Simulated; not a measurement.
# Pt4Sn4Hf4, PBE: a self-consistent calculation at fixed positions

Program: an electronic-structure code (development build), plane waves with its own PAW datasets. The cell is strained, with displaced atoms. It was generated, and needn't be a real material.

## Input

Lengths are in Å, energies in eV and positions fractional. Keys for the starting density, mixing and convergence are left out.

```yaml
crystal:
  lattice:
    - [-3.104866, 3.271122, 6.364687]
    - [3.100936, -3.03162, 6.242971]
    - [3.153505, 3.201975, 0.058893]
  atoms:
    - { symbol: Pt, position: [0.253546, 0.251713, 0.006975] }
    - { symbol: Pt, position: [0.248841, 0.749174, 0.499371] }
    - { symbol: Pt, position: [0.751752, 0.251754, 0.498681] }
    - { symbol: Pt, position: [0.751102, 0.749805, 0.996307] }
    - { symbol: Sn, position: [0.005748, 0.006744, 0.997224] }
    - { symbol: Sn, position: [0.989891, 0.503473, 0.498925] }
    - { symbol: Sn, position: [0.503443, 0.00233, 0.488982] }
    - { symbol: Sn, position: [0.499492, 0.500692, 0.00637] }
    - { symbol: Hf, position: [0.121594, 0.127369, 0.504605] }
    - { symbol: Hf, position: [0.123946, 0.63236, 0.996477] }
    - { symbol: Hf, position: [0.629424, 0.122789, 0.001876] }
    - { symbol: Hf, position: [0.624324, 0.625959, 0.490544] }
kpoints:
  mp_grid: { grid: [3, 3, 4], shift: [0.5, 0.5, 0.0] }
magnetization:
  spin_polarized: false
scf:
  occupations: { method: fermi_dirac }
  lower_state_search: "off"
hamiltonian:
  pseudopotentials: { kind: paw }
  xc: pbe
basis:
  ecutwfc: 420
```

## Result

- Free energy: -137076.1452 eV per cell, -11423.0121 eV per atom (its zero depends on the PAW datasets)
- Energy extrapolated to zero smearing: -137076.0462 eV per cell
- Valence electrons: 232
- k-points at the start of the run: 19
- Spin: not polarised

Electrons near each atom are the smooth valence density's integral over a sphere (radii in Å: Pt 1.40, Sn 1.40, Hf 1.40). The spheres may overlap, only waves up to 11 Å⁻¹ are summed, and the values aren't ionic charges.

| Atom | Electrons |
|---|---|
| Pt 1 | 17.03 |
| Pt 2 | 17.07 |
| Pt 3 | 17.08 |
| Pt 4 | 17.07 |
| Sn 5 | 12.58 |
| Sn 6 | 12.53 |
| Sn 7 | 12.53 |
| Sn 8 | 12.53 |
| Hf 9 | 24.29 |
| Hf 10 | 24.26 |
| Hf 11 | 24.29 |
| Hf 12 | 24.31 |

Long-wave Fourier components of the smooth valence density, as the integral over the cell of the density times exp(-iG·r), in electrons:

| h k l | d, Å | Re | Im |
|---|---|---|---|
| 1 0 0 | 7.332 | 0.89 | 1.45 |
| 0 1 0 | 7.147 | 0.41 | 0.47 |
| 1 1 0 | 6.301 | 1.34 | -0.58 |
| 0 0 1 | 4.492 | 0.03 | -1.95 |
| 1 -1 0 | 4.421 | 0.09 | -0.24 |
| 1 0 1 | 3.878 | 0.71 | 1.99 |
| 2 1 0 | 3.834 | 1.49 | -2.99 |
| 0 1 1 | 3.808 | 0.90 | 1.26 |
| 0 1 -1 | 3.799 | 1.22 | -0.19 |
| 1 0 -1 | 3.785 | -1.15 | -3.85 |
| 1 2 0 | 3.755 | -1.35 | 0.83 |
| 1 1 1 | 3.704 | -12.8 | 78.8 |
| 2 0 0 | 3.666 | -12.8 | -76.8 |
| 1 1 -1 | 3.614 | -11.1 | 76.5 |

This state isn't known to be the ground state.
